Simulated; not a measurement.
# Hg2Yb, a composed functional: a self-consistent calculation at fixed positions

Program: an electronic-structure code (development build), plane waves with its own PAW datasets. The cell matches entry 1523875 of the Crystallography Open Database, at 0.966 times its volume per atom.

## Input

Lengths are in Å, energies in eV and positions fractional. Keys for the starting density, mixing and convergence are left out.

```yaml
crystal:
  lattice:
    - [4.84050795, 0.0, 0.0]
    - [-2.42025398, 4.19200248, 0.0]
    - [0.0, 0.0, 3.49394508]
  atoms:
    - { symbol: Hg, position: [0.3333, 0.6667, 0.46] }
    - { symbol: Hg, position: [0.6667, 0.3333, 0.54] }
    - { symbol: Yb, position: [0.0, 0.0, 0.0], spin: 1.0 }
kpoints:
  mp_grid: { grid: [3, 3, 3], shift: [0, 0, 0] }
magnetization:
  spin_polarized: true
scf:
  occupations: { method: fermi_dirac }
hamiltonian:
  pseudopotentials: { kind: paw }
  xc:
    exchange: pbe
    correlation: pbe
    exx: { coeff: 0.372, omega: 0.335 }
basis:
  ecutwfc: 420
```

## Result

The hybrid ran on the mesh above. Its free energy and density were then corrected to a 4×4×5 mesh, by adding the change that a PBE run showed between the two meshes.

- Free energy: -41431.2632 eV per cell, -13810.4211 eV per atom (its zero depends on the PAW datasets)
- Valence electrons: 64
- k-points at the start of the run: 10
- Spin: collinear
- Total spin moment of the cell: about 0.7 μB

Electrons near each atom are the smooth valence density's integral over a sphere (radii in Å: Hg 1.40, Yb 1.40). The spheres may overlap, only waves up to 11 Å⁻¹ are summed, and the values aren't ionic charges. The spin moments are the program's own, from other spheres that don't overlap.

| Atom | Electrons | Spin moment, μB |
|---|---|---|
| Hg 1 | 18.73 | 0.07 |
| Hg 2 | 18.73 | 0.07 |
| Yb 3 | 22.12 | 0.11 |

Long-wave Fourier components of the smooth valence density, as the integral over the cell of the density times exp(-iG·r), in electrons:

| h k l | d, Å | Re | Im |
|---|---|---|---|
| 1 -1 0 | 4.192 | 3.78 | 0.00 |
| 1 0 0 | 4.192 | 3.80 | 0.00 |
| 0 1 0 | 4.192 | 3.80 | 0.00 |
| 0 0 1 | 3.494 | -9.25 | 0.00 |
| 1 -1 1 | 2.684 | 31.3 | 0.00 |
| 1 -1 -1 | 2.684 | 21.5 | 0.00 |
| 1 0 1 | 2.684 | 21.5 | 0.00 |
| 1 0 -1 | 2.684 | 31.3 | 0.00 |
| 0 1 1 | 2.684 | 31.3 | 0.00 |
| 0 1 -1 | 2.684 | 21.5 | 0.00 |
| 2 -1 0 | 2.420 | 34.4 | 0.00 |
| 1 -2 0 | 2.420 | 34.4 | 0.00 |
| 1 1 0 | 2.420 | 34.4 | 0.00 |
| 2 -2 0 | 2.096 | 4.37 | 0.00 |

This state isn't known to be the ground state. The atoms' spin moments are those before the correction to the finer mesh.
